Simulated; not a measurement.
# Ti2Cl2O2, PBE: a self-consistent calculation at fixed positions

Program: an electronic-structure code (development build), plane waves with its own PAW datasets. The cell is strained, with displaced atoms. It was generated, and needn't be a real material.

## Input

Lengths are in Å, energies in eV and positions fractional. Keys for the starting density, mixing and convergence are left out.

```yaml
crystal:
  lattice:
    - [3.823112, -0.018767, -0.033642]
    - [-0.016737, 3.448725, 0.018082]
    - [-0.071279, 0.042959, 8.085172]
  atoms:
    - { symbol: Ti, position: [0.027558, 0.465522, 0.134598] }
    - { symbol: Ti, position: [0.540081, 0.931799, 0.871471] }
    - { symbol: Cl, position: [0.001193, 0.955419, 0.292593] }
    - { symbol: Cl, position: [0.535492, 0.402069, 0.688131] }
    - { symbol: O, position: [0.002095, 0.052083, 0.940993] }
    - { symbol: O, position: [0.577164, 0.486484, 0.065307] }
kpoints:
  mp_grid: { grid: [5, 5, 3], shift: [0.0, 0.0, 0.5] }
magnetization:
  spin_polarized: false
scf:
  occupations: { method: fermi_dirac }
  lower_state_search: "off"
hamiltonian:
  pseudopotentials: { kind: paw }
  xc: pbe
basis:
  ecutwfc: 420
```

## Result

- Free energy: -8299.8695 eV per cell, -1383.3116 eV per atom (its zero depends on the PAW datasets)
- Energy extrapolated to zero smearing: -8299.7437 eV per cell
- Valence electrons: 50
- k-points at the start of the run: 38
- Spin: not polarised

Electrons near each atom are the smooth valence density's integral over a sphere (radii in Å: Ti 1.40, Cl 1.28, O 0.95). The spheres may overlap, only waves up to 11 Å⁻¹ are summed, and the values aren't ionic charges.

| Atom | Electrons |
|---|---|
| Ti 1 | 11.83 |
| Ti 2 | 11.36 |
| Cl 3 | 6.49 |
| Cl 4 | 6.37 |
| O 5 | 5.70 |
| O 6 | 5.74 |

Long-wave Fourier components of the smooth valence density, as its integral over the cell times exp(-iG·r), in electrons:

| h k l | d, Å | Re | Im |
|---|---|---|---|
| 0 0 1 | 8.084 | 21.5 | -0.72 |
| 0 0 2 | 4.042 | -1.66 | -1.21 |
| 1 0 0 | 3.822 | 0.88 | 3.99 |
| 1 0 -1 | 3.479 | 3.36 | 18.1 |
| 0 1 0 | 3.449 | -0.17 | -1.67 |
| 1 0 1 | 3.433 | -1.49 | -13.5 |
| 0 1 1 | 3.184 | -0.07 | 7.41 |
| 0 1 -1 | 3.160 | -0.08 | -7.65 |
| 1 0 -2 | 2.802 | 0.41 | 4.90 |
| 1 0 2 | 2.753 | -1.32 | -3.09 |
| 0 0 3 | 2.695 | -2.51 | 1.28 |
| 0 1 2 | 2.637 | -5.11 | 20.2 |
| 0 1 -2 | 2.610 | 4.78 | -21.3 |
| 1 -1 0 | 2.573 | 0.74 | 2.74 |

This state isn't known to be the ground state.
